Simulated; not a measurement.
# SeO2LaYb, LDA: a self-consistent calculation at fixed positions

Program: an electronic-structure code (development build), plane waves with its own PAW datasets. The cell is a crystal's, with a point defect. It was generated, and needn't be a real material.

## Input

Lengths are in Å, energies in eV and positions fractional. Keys for the starting density, mixing and convergence are left out.

```yaml
crystal:
  lattice:
    - [2.018337, 3.378058, -0.023691]
    - [-1.979176, 3.355448, -0.055734]
    - [0.057056, -0.081653, 7.111961]
  atoms:
    - { symbol: Se, position: [0.990556, 0.002775, 0.995789] }
    - { symbol: O, position: [0.304953, 0.3566, 0.632452] }
    - { symbol: O, position: [0.66821, 0.685294, 0.379166] }
    - { symbol: La, position: [0.321769, 0.347651, 0.290706] }
    - { symbol: Yb, position: [0.664775, 0.671166, 0.709219] }
kpoints:
  mp_grid: { grid: [5, 5, 3], shift: [0.0, 0.5, 0.5] }
magnetization:
  spin_polarized: false
scf:
  occupations: { method: fermi_dirac }
  lower_state_search: "off"
hamiltonian:
  pseudopotentials: { kind: paw }
  xc: lda
basis:
  ecutwfc: 420
```

## Result

- Free energy: -26139.7702 eV per cell, -5227.9540 eV per atom (its zero depends on the PAW datasets)
- Energy extrapolated to zero smearing: -26139.6386 eV per cell
- Valence electrons: 63
- k-points at the start of the run: 38
- Spin: not polarised

Electrons near each atom are the smooth valence density's integral over a sphere (radii in Å: Se 1.40, O 0.95, La 1.40, Yb 1.40). The spheres may overlap, only waves up to 11 Å⁻¹ are summed, and the values aren't ionic charges.

| Atom | Electrons |
|---|---|
| Se 1 | 15.05 |
| O 2 | 5.61 |
| O 3 | 5.67 |
| La 4 | 8.32 |
| Yb 5 | 22.00 |

Long-wave Fourier components of the smooth valence density, as its integral over the cell times exp(-iG·r), in electrons:

| h k l | d, Å | Re | Im |
|---|---|---|---|
| 0 0 1 | 7.110 | -1.02 | 13.4 |
| 0 0 2 | 3.555 | -8.28 | -5.59 |
| 1 0 0 | 3.455 | -3.47 | 11.0 |
| 0 1 0 | 3.419 | -4.42 | 11.9 |
| 1 1 0 | 3.366 | -5.18 | -9.94 |
| 0 1 -1 | 3.113 | 29.1 | 2.18 |
| 1 0 1 | 3.110 | 4.93 | -7.70 |
| 1 0 -1 | 3.105 | 28.1 | 3.75 |
| 1 1 -1 | 3.070 | 5.58 | 9.02 |
| 0 1 1 | 3.051 | 5.13 | -9.49 |
| 1 1 1 | 3.015 | 28.9 | -2.69 |
| 0 1 -2 | 2.497 | 16.3 | -12.7 |
| 1 0 2 | 2.480 | 17.2 | -4.67 |
| 1 0 -2 | 2.475 | 16.6 | -10.4 |

This state isn't known to be the ground state.
